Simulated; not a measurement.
# Rb2O6In2H2, PBE: a self-consistent calculation at fixed positions

Program: an electronic-structure code (development build), plane waves with its own PAW datasets. The cell is a known structure type with other elements put in, then strained and with its atoms displaced. It was generated, and needn't be a real material.

## Input

Lengths are in Å, energies in eV and positions fractional. Keys for the starting density, mixing and convergence are left out.

```yaml
crystal:
  lattice:
    - [-0.533424, 6.343077, -0.030096]
    - [7.932651, 2.879556, -0.020861]
    - [1.063871, -0.016802, -4.31035]
  atoms:
    - { symbol: Rb, position: [0.328693, 0.322323, 0.70247] }
    - { symbol: Rb, position: [0.677596, 0.67433, 0.288666] }
    - { symbol: O, position: [0.802734, 0.375264, 0.909426] }
    - { symbol: O, position: [0.203723, 0.616997, 0.106038] }
    - { symbol: O, position: [0.712924, 0.159384, 0.270261] }
    - { symbol: O, position: [0.290812, 0.851752, 0.735868] }
    - { symbol: O, position: [0.096997, 0.159391, 0.247672] }
    - { symbol: O, position: [0.900447, 0.840696, 0.743753] }
    - { symbol: In, position: [0.883138, 0.219608, 0.139877] }
    - { symbol: In, position: [0.114449, 0.772761, 0.857203] }
    - { symbol: H, position: [0.806003, 0.045457, 0.468063] }
    - { symbol: H, position: [0.181714, 0.949879, 0.553154] }
kpoints:
  mp_grid: { grid: [3, 3, 4], shift: [0.5, 0.0, 0.0] }
magnetization:
  spin_polarized: false
scf:
  occupations: { method: fermi_dirac }
  lower_state_search: "off"
hamiltonian:
  pseudopotentials: { kind: paw }
  xc: pbe
basis:
  ecutwfc: 420
```

## Result

- Free energy: -21105.2694 eV per cell, -1758.7724 eV per atom (its zero depends on the PAW datasets)
- Energy extrapolated to zero smearing: -21105.1533 eV per cell
- Valence electrons: 82
- k-points at the start of the run: 19
- Spin: not polarised

Electrons near each atom are the smooth valence density's integral over a sphere (radii in Å: Rb 1.40, O 0.95, In 1.40, H 0.66). The spheres may overlap, only waves up to 11 Å⁻¹ are summed, and the values aren't ionic charges.

| Atom | Electrons |
|---|---|
| Rb 1 | 7.44 |
| Rb 2 | 7.44 |
| O 3 | 6.27 |
| O 4 | 6.14 |
| O 5 | 6.49 |
| O 6 | 6.24 |
| O 7 | 6.52 |
| O 8 | 6.48 |
| In 9 | 18.44 |
| In 10 | 17.53 |
| H 11 | 0.71 |
| H 12 | 0.81 |

Long-wave Fourier components of the smooth valence density, as its integral over the cell times exp(-iG·r), in electrons:

| h k l | d, Å | Re | Im |
|---|---|---|---|
| 0 1 0 | 7.909 | 2.99 | -0.33 |
| 1 0 0 | 6.123 | 20.3 | 0.22 |
| 1 1 0 | 5.644 | 21.1 | 0.37 |
| 0 0 1 | 4.309 | 14.9 | -0.27 |
| 1 -1 0 | 4.306 | -7.55 | 0.04 |
| 0 1 1 | 4.235 | -22.9 | 0.48 |
| 0 2 0 | 3.954 | -29.8 | -0.62 |
| 1 2 0 | 3.832 | -5.66 | -1.56 |
| 1 0 -1 | 3.671 | -4.37 | 0.27 |
| 1 1 1 | 3.592 | -1.04 | -1.25 |
| 0 1 -1 | 3.452 | 12.0 | -0.83 |
| 1 0 1 | 3.393 | 26.1 | 0.05 |
| 1 -1 -1 | 3.383 | -35.2 | 0.44 |
| 0 2 1 | 3.340 | -43.3 | -0.53 |

This state isn't known to be the ground state.
